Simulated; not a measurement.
# Ga12Fe4, a composed functional: a self-consistent calculation at fixed positions

Program: an electronic-structure code (development build), plane waves with its own PAW datasets. The cell matches entry 1534868 of the Crystallography Open Database, at 0.982 times its volume per atom.

## Input

Lengths are in Å, energies in eV and positions fractional. Keys for the starting density, mixing and convergence are left out.

```yaml
crystal:
  lattice:
    - [6.22394812, 0.0, 0.0]
    - [0.0, 6.22394812, 0.0]
    - [0.0, 0.0, 6.51393791]
  atoms:
    - { symbol: Ga, position: [0.15558, 0.15558, 0.23796] }
    - { symbol: Ga, position: [0.34442, 0.65558, 0.73796] }
    - { symbol: Ga, position: [0.84442, 0.84442, 0.23796] }
    - { symbol: Ga, position: [0.65558, 0.34442, 0.73796] }
    - { symbol: Ga, position: [0.65558, 0.34442, 0.26204] }
    - { symbol: Ga, position: [0.84442, 0.84442, 0.76204] }
    - { symbol: Ga, position: [0.34442, 0.65558, 0.26204] }
    - { symbol: Ga, position: [0.15558, 0.15558, 0.76204] }
    - { symbol: Ga, position: [0.5, 0.0, 0.0] }
    - { symbol: Ga, position: [0.5, 0.0, 0.5] }
    - { symbol: Ga, position: [0.0, 0.5, 0.5] }
    - { symbol: Ga, position: [0.0, 0.5, 0.0] }
    - { symbol: Fe, position: [0.8437, 0.1563, 0.0] }
    - { symbol: Fe, position: [0.3437, 0.3437, 0.5] }
    - { symbol: Fe, position: [0.1563, 0.8437, 0.0] }
    - { symbol: Fe, position: [0.6563, 0.6563, 0.5] }
kpoints:
  mp_grid: { grid: [3, 3, 3], shift: [0.5, 0.5, 0.5] }
magnetization:
  spin_polarized: false
scf:
  occupations: { method: fermi_dirac }
  lower_state_search: "off"
hamiltonian:
  pseudopotentials: { kind: paw }
  xc: { exchange: r2scan, correlation: pbe }
basis:
  ecutwfc: 500
```

## Result

- Free energy: -63418.7494 eV per cell, -3963.6718 eV per atom (its zero depends on the PAW datasets)
- Energy extrapolated to zero smearing: -63418.7363 eV per cell
- Valence electrons: 220
- k-points at the start of the run: 6
- Spin: not polarised

Electrons near each atom are the smooth valence density's integral over a sphere (radii in Å: Ga 1.40, Fe 1.40). The spheres may overlap, only waves up to 11 Å⁻¹ are summed, and the values aren't ionic charges.

| Atom | Electrons |
|---|---|
| Ga 1 | 12.12 |
| Ga 2 | 12.12 |
| Ga 3 | 12.12 |
| Ga 4 | 12.12 |
| Ga 5 | 12.12 |
| Ga 6 | 12.12 |
| Ga 7 | 12.12 |
| Ga 8 | 12.12 |
| Ga 9 | 12.18 |
| Ga 10 | 12.18 |
| Ga 11 | 12.18 |
| Ga 12 | 12.18 |
| Fe 13 | 16.27 |
| Fe 14 | 16.27 |
| Fe 15 | 16.27 |
| Fe 16 | 16.27 |

Long-wave Fourier components of the smooth valence density, as its integral over the cell times exp(-iG·r), in electrons:

| h k l | d, Å | Re | Im |
|---|---|---|---|
| 0 1 1 | 4.500 | 34.2 | 0.00 |
| 0 1 -1 | 4.500 | 34.2 | 0.00 |
| 1 0 1 | 4.500 | 34.2 | 0.00 |
| 1 0 -1 | 4.500 | 34.2 | 0.00 |
| 1 1 0 | 4.401 | 0.68 | 0.00 |
| 1 -1 0 | 4.401 | 0.68 | 0.00 |
| 1 1 1 | 3.647 | 31.4 | 0.00 |
| 1 1 -1 | 3.647 | 31.4 | 0.00 |
| 1 -1 1 | 3.647 | -31.4 | 0.00 |
| 1 -1 -1 | 3.647 | -31.4 | 0.00 |
| 0 0 2 | 3.257 | 11.2 | 0.00 |
| 0 2 0 | 3.112 | -9.10 | 0.00 |
| 2 0 0 | 3.112 | -9.10 | 0.00 |
| 1 2 0 | 2.783 | -19.8 | 0.00 |

This state isn't known to be the ground state.
